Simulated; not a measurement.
# Sn2As2Ta2, r2SCAN: a self-consistent calculation at fixed positions

Program: an electronic-structure code (development build), plane waves with its own PAW datasets. The cell is a known structure type with other elements put in, at an estimated volume. It was generated, and needn't be a real material.

## Input

Lengths are in Å, energies in eV and positions fractional. Keys for the starting density, mixing and convergence are left out.

```yaml
crystal:
  lattice:
    - [3.683549, 0.0, 0.0]
    - [0.0, 3.683549, 0.0]
    - [0.0, 0.0, 8.271405]
  atoms:
    - { symbol: Sn, position: [0.0, 0.0, 0.0] }
    - { symbol: Sn, position: [0.5, 0.5, 0.0] }
    - { symbol: As, position: [0.5, 0.0, 0.609] }
    - { symbol: As, position: [0.0, 0.5, 0.391] }
    - { symbol: Ta, position: [0.5, 0.0, 0.256] }
    - { symbol: Ta, position: [0.0, 0.5, 0.744] }
kpoints:
  mp_grid: { grid: [5, 5, 2], shift: [0.5, 0.5, 0.5] }
magnetization:
  spin_polarized: false
scf:
  occupations: { method: methfessel_paxton, width: 0.0388 }
  lower_state_search: "off"
hamiltonian:
  pseudopotentials: { kind: paw }
  xc: r2scan
basis:
  ecutwfc: 500
```

## Result

- Free energy: -41694.0404 eV per cell, -6949.0067 eV per atom (its zero depends on the PAW datasets)
- Energy extrapolated to zero smearing: -41694.0399 eV per cell
- Valence electrons: 84
- k-points at the start of the run: 6
- Spin: not polarised

Electrons near each atom are the smooth valence density's integral over a sphere (radii in Å: Sn 1.40, As 1.40, Ta 1.40). The spheres may overlap, only waves up to 11 Å⁻¹ are summed, and the values aren't ionic charges.

| Atom | Electrons |
|---|---|
| Sn 1 | 12.97 |
| Sn 2 | 12.97 |
| As 3 | 14.11 |
| As 4 | 14.11 |
| Ta 5 | 11.15 |
| Ta 6 | 11.15 |

Long-wave Fourier components of the smooth valence density, as its integral over the cell times exp(-iG·r), in electrons:

| h k l | d, Å | Re | Im |
|---|---|---|---|
| 0 0 1 | 8.271 | 2.92 | 0.00 |
| 0 0 2 | 4.136 | 7.62 | 0.00 |
| 0 1 1 | 3.365 | 0.00 | -1.19 |
| 0 1 -1 | 3.365 | 0.00 | 1.19 |
| 1 0 1 | 3.365 | 0.00 | 1.19 |
| 1 0 -1 | 3.365 | 0.00 | -1.19 |
| 0 0 3 | 2.757 | 25.1 | 0.00 |
| 0 1 2 | 2.751 | 0.00 | -17.8 |
| 0 1 -2 | 2.751 | 0.00 | 17.8 |
| 1 0 2 | 2.751 | 0.00 | 17.8 |
| 1 0 -2 | 2.751 | 0.00 | -17.8 |
| 1 1 0 | 2.605 | -14.7 | 0.00 |
| 1 -1 0 | 2.605 | -14.7 | 0.00 |
| 1 1 1 | 2.484 | 27.5 | 0.00 |

This state isn't known to be the ground state.
